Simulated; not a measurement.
# NiO3Y, r2SCAN: a self-consistent calculation at fixed positions

Program: an electronic-structure code (development build), plane waves with its own PAW datasets. The cell is a known structure type with other elements put in, at an estimated volume. It was generated, and needn't be a real material.

## Input

Lengths are in Å, energies in eV and positions fractional. Keys for the starting density, mixing and convergence are left out.

```yaml
crystal:
  lattice:
    - [3.92446178, 0.0, 0.0]
    - [0.0, 3.92446178, 0.0]
    - [0.0, 0.0, 3.92446178]
  atoms:
    - { symbol: Ni, position: [0.0, 0.0, 0.0], spin: 3.0 }
    - { symbol: O, position: [0.5, 0.0, 0.0] }
    - { symbol: O, position: [0.0, 0.5, 0.0] }
    - { symbol: O, position: [0.0, 0.0, 0.5] }
    - { symbol: "Y", position: [0.5, 0.5, 0.5] }
kpoints:
  mp_grid: { grid: [5, 5, 5], shift: [0.5, 0.5, 0.5] }
magnetization:
  spin_polarized: true
scf:
  occupations: { method: gaussian, width: 0.0319 }
hamiltonian:
  pseudopotentials: { kind: paw }
  xc: r2scan
basis:
  ecutwfc: 500
```

## Result

- Free energy: -11413.8217 eV per cell, -2282.7643 eV per atom (its zero depends on the PAW datasets)
- Energy extrapolated to zero smearing: -11413.8211 eV per cell
- Valence electrons: 47
- k-points at the start of the run: 10
- Spin: collinear
- Total spin moment of the cell: about 1.0 μB

Electrons near each atom are the smooth valence density's integral over a sphere (radii in Å: Ni 1.38, O 0.95, Y 1.40). The spheres may overlap, only waves up to 11 Å⁻¹ are summed, and the values aren't ionic charges. The spin moments are the program's own, from other spheres that don't overlap.

| Atom | Electrons | Spin moment, μB |
|---|---|---|
| Ni 1 | 18.24 | 1.05 |
| O 2 | 5.66 | -0.03 |
| O 3 | 5.66 | -0.03 |
| O 4 | 5.66 | -0.03 |
| Y 5 | 8.44 | 0.00 |

Long-wave Fourier components of the smooth valence density, as the integral over the cell of the density times exp(-iG·r), in electrons:

| h k l | d, Å | Re | Im |
|---|---|---|---|
| 0 0 1 | 3.925 | 13.4 | 0.00 |
| 0 1 0 | 3.925 | 13.4 | 0.00 |
| 1 0 0 | 3.925 | 13.4 | 0.00 |
| 0 1 1 | 2.775 | 13.3 | 0.00 |
| 0 1 -1 | 2.775 | 13.3 | 0.00 |
| 1 0 1 | 2.775 | 13.3 | 0.00 |
| 1 0 -1 | 2.775 | 13.3 | 0.00 |
| 1 1 0 | 2.775 | 13.3 | 0.00 |
| 1 -1 0 | 2.775 | 13.3 | 0.00 |
| 1 1 1 | 2.266 | -2.70 | 0.00 |
| 1 1 -1 | 2.266 | -2.70 | 0.00 |
| 1 -1 1 | 2.266 | -2.70 | 0.00 |
| 1 -1 -1 | 2.266 | -2.70 | 0.00 |
| 0 0 2 | 1.962 | 21.7 | 0.00 |

This state isn't known to be the ground state.
